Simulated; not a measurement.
# Pt5La, a composed functional: a self-consistent calculation at fixed positions

Program: an electronic-structure code (development build), plane waves with its own PAW datasets. The cell is strained, with displaced atoms. It was generated, and needn't be a real material.

## Input

Lengths are in Å, energies in eV and positions fractional. Keys for the starting density, mixing and convergence are left out.

```yaml
crystal:
  lattice:
    - [5.497856, 0.041681, -0.012853]
    - [-2.712832, 4.706614, -0.00103]
    - [-0.010458, -0.007006, 4.414685]
  atoms:
    - { symbol: Pt, position: [0.328927, 0.63631, 0.99413] }
    - { symbol: Pt, position: [0.680124, 0.350332, 0.000424] }
    - { symbol: Pt, position: [0.530444, 0.995377, 0.501999] }
    - { symbol: Pt, position: [0.51682, 0.508817, 0.527966] }
    - { symbol: Pt, position: [0.002233, 0.473054, 0.471715] }
    - { symbol: La, position: [0.938629, 0.010258, 0.01123] }
kpoints:
  mp_grid: { grid: [2, 3, 3], shift: [0, 0, 0] }
magnetization:
  spin_polarized: false
scf:
  occupations: { method: fermi_dirac }
hamiltonian:
  pseudopotentials: { kind: paw }
  xc:
    exchange: pbe
    correlation: pbe
    exx: [{ coeff: 0.304, omega: 1.172 }, { coeff: 0.065 }]
basis:
  ecutwfc: 420
```

## Result

The hybrid ran on the mesh above. Its free energy and density were then corrected to a 4×4×4 mesh, by adding the change that a PBE run showed between the two meshes.

- Free energy: -68881.7467 eV per cell, -11480.2911 eV per atom (its zero depends on the PAW datasets)
- Valence electrons: 101
- k-points at the start of the run: 10
- Spin: not polarised

Electrons near each atom are the smooth valence density's integral over a sphere (radii in Å: Pt 1.40, La 1.40). The spheres may overlap, only waves up to 11 Å⁻¹ are summed, and the values aren't ionic charges.

| Atom | Electrons |
|---|---|
| Pt 1 | 17.13 |
| Pt 2 | 17.14 |
| Pt 3 | 17.09 |
| Pt 4 | 17.15 |
| Pt 5 | 17.12 |
| La 6 | 8.22 |

Long-wave Fourier components of the smooth valence density, as its integral over the cell times exp(-iG·r), in electrons:

| h k l | d, Å | Re | Im |
|---|---|---|---|
| 1 0 0 | 4.784 | -20.9 | 7.18 |
| 0 1 0 | 4.727 | -25.5 | -2.45 |
| 1 -1 0 | 4.721 | -19.8 | 9.04 |
| 0 0 1 | 4.415 | -7.04 | 0.16 |
| 1 0 -1 | 3.253 | 4.77 | 3.48 |
| 1 0 1 | 3.235 | 5.25 | -5.95 |
| 0 1 -1 | 3.231 | 1.88 | 0.48 |
| 1 -1 -1 | 3.228 | 5.28 | -4.89 |
| 0 1 1 | 3.221 | 0.18 | -0.39 |
| 1 -1 1 | 3.221 | 5.58 | 2.07 |
| 1 1 0 | 2.752 | 12.6 | -0.20 |
| 2 -1 0 | 2.749 | 11.3 | 0.04 |
| 1 -2 0 | 2.716 | 11.4 | -1.54 |
| 2 0 0 | 2.392 | 16.1 | -2.83 |

This state isn't known to be the ground state.
